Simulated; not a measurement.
# La2, r2SCAN0: a self-consistent calculation at fixed positions

Program: an electronic-structure code (development build), plane waves with its own PAW datasets. The cell is a known structure type with other elements put in, at an estimated volume. It was generated, and needn't be a real material.

## Input

Lengths are in Å, energies in eV and positions fractional. Keys for the starting density, mixing and convergence are left out.

```yaml
crystal:
  lattice:
    - [4.28485, 0.0, 0.0]
    - [-2.142425, 3.71079, 0.0]
    - [0.0, 0.0, 7.057988]
  atoms:
    - { symbol: La, position: [0.33333, 0.66667, 0.25] }
    - { symbol: La, position: [0.66666, 0.33333, 0.75] }
kpoints:
  mp_grid: { grid: [3, 3, 2], shift: [0, 0, 0] }
magnetization:
  spin_polarized: false
scf:
  occupations: { method: fermi_dirac }
hamiltonian:
  pseudopotentials: { kind: paw }
  xc: r2scan0
basis:
  ecutwfc: 500
```

## Result

The hybrid ran on the mesh above. Its free energy and density were then corrected to a 5×5×3 mesh, by adding the change that an r2SCAN run showed between the two meshes.

- Free energy: -12528.1959 eV per cell, -6264.0979 eV per atom (its zero depends on the PAW datasets)
- Valence electrons: 22
- k-points at the start of the run: 6
- Spin: not polarised

Electrons near each atom are the smooth valence density's integral over a sphere (radii in Å: La 1.40). The spheres may overlap, only waves up to 11 Å⁻¹ are summed, and the values aren't ionic charges.

| Atom | Electrons |
|---|---|
| La 1 | 7.99 |
| La 2 | 7.99 |

Long-wave Fourier components of the smooth valence density, as its integral over the cell times exp(-iG·r), in electrons:

| h k l | d, Å | Re | Im |
|---|---|---|---|
| 0 1 0 | 3.711 | -5.18 | 0.00 |
| 1 0 0 | 3.711 | -5.18 | 0.00 |
| 1 -1 0 | 3.711 | -5.18 | 0.00 |
| 0 0 2 | 3.529 | -9.73 | 0.00 |
| 0 1 1 | 3.284 | 7.69 | 0.00 |
| 0 1 -1 | 3.284 | -7.69 | 0.00 |
| 1 0 1 | 3.284 | -7.69 | 0.00 |
| 1 0 -1 | 3.284 | 7.69 | 0.00 |
| 1 -1 1 | 3.284 | 7.69 | 0.00 |
| 1 -1 -1 | 3.284 | -7.69 | 0.00 |
| 0 1 2 | 2.557 | 3.02 | 0.00 |
| 0 1 -2 | 2.557 | 3.02 | 0.00 |
| 1 0 2 | 2.557 | 3.02 | 0.00 |
| 1 0 -2 | 2.557 | 3.02 | 0.00 |

This state isn't known to be the ground state.
